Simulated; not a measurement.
# Ag4Hg2S3, RPBE: a self-consistent calculation at fixed positions

Program: an electronic-structure code (development build), plane waves with its own PAW datasets. The cell is a crystal's, with a point defect. It was generated, and needn't be a real material.

## Input

Lengths are in Å, energies in eV and positions fractional. Keys for the starting density, mixing and convergence are left out.

```yaml
crystal:
  lattice:
    - [4.013831, -0.004757, -0.007237]
    - [-0.009427, 7.919871, -0.038304]
    - [-1.936336, -0.027815, 6.22352]
  atoms:
    - { symbol: Ag, position: [0.621896, 0.13061, 0.405875] }
    - { symbol: Ag, position: [0.375965, 0.643522, 0.091855] }
    - { symbol: Ag, position: [0.35465, 0.837943, 0.563474] }
    - { symbol: Ag, position: [0.609309, 0.341895, 0.887305] }
    - { symbol: Hg, position: [0.998305, 0.988861, 0.995015] }
    - { symbol: Hg, position: [0.959615, 0.50689, 0.498328] }
    - { symbol: S, position: [0.193969, 0.380345, 0.245509] }
    - { symbol: S, position: [0.793354, 0.89383, 0.27142] }
    - { symbol: S, position: [0.228797, 0.118849, 0.766929] }
kpoints:
  mp_grid: { grid: [5, 3, 3], shift: [0.5, 0.0, 0.5] }
magnetization:
  spin_polarized: false
scf:
  occupations: { method: fermi_dirac, width: 0.0649 }
  lower_state_search: "off"
hamiltonian:
  pseudopotentials: { kind: paw }
  xc: rpbe
basis:
  ecutwfc: 420
```

## Result

- Free energy: -60764.8680 eV per cell, -6751.6520 eV per atom (its zero depends on the PAW datasets)
- Energy extrapolated to zero smearing: -60764.8652 eV per cell
- Valence electrons: 134
- k-points at the start of the run: 23
- Spin: not polarised

Electrons near each atom are the smooth valence density's integral over a sphere (radii in Å: Ag 1.40, Hg 1.40, S 1.32). The spheres may overlap, only waves up to 11 Å⁻¹ are summed, and the values aren't ionic charges.

| Atom | Electrons |
|---|---|
| Ag 1 | 18.10 |
| Ag 2 | 17.92 |
| Ag 3 | 17.93 |
| Ag 4 | 17.99 |
| Hg 5 | 18.79 |
| Hg 6 | 18.59 |
| S 7 | 5.36 |
| S 8 | 5.54 |
| S 9 | 5.53 |

Long-wave Fourier components of the smooth valence density, as its integral over the cell times exp(-iG·r), in electrons:

| h k l | d, Å | Re | Im |
|---|---|---|---|
| 0 1 0 | 7.920 | 4.83 | -0.72 |
| 0 0 1 | 6.220 | -2.70 | -5.65 |
| 0 1 -1 | 4.915 | -5.58 | -3.49 |
| 0 1 1 | 4.869 | 7.16 | -2.34 |
| 0 2 0 | 3.960 | 14.2 | 1.97 |
| 1 0 0 | 3.830 | -9.35 | -2.15 |
| 1 0 -1 | 3.809 | -2.16 | -3.16 |
| 1 -1 0 | 3.455 | -23.7 | -1.40 |
| 1 1 0 | 3.441 | 26.2 | 3.36 |
| 1 1 -1 | 3.434 | 27.9 | -0.05 |
| 1 -1 -1 | 3.432 | 26.2 | 1.86 |
| 0 2 -1 | 3.355 | 17.8 | 4.96 |
| 0 2 1 | 3.326 | -19.0 | -3.15 |
| 0 0 2 | 3.110 | 38.6 | 5.83 |

This state isn't known to be the ground state.
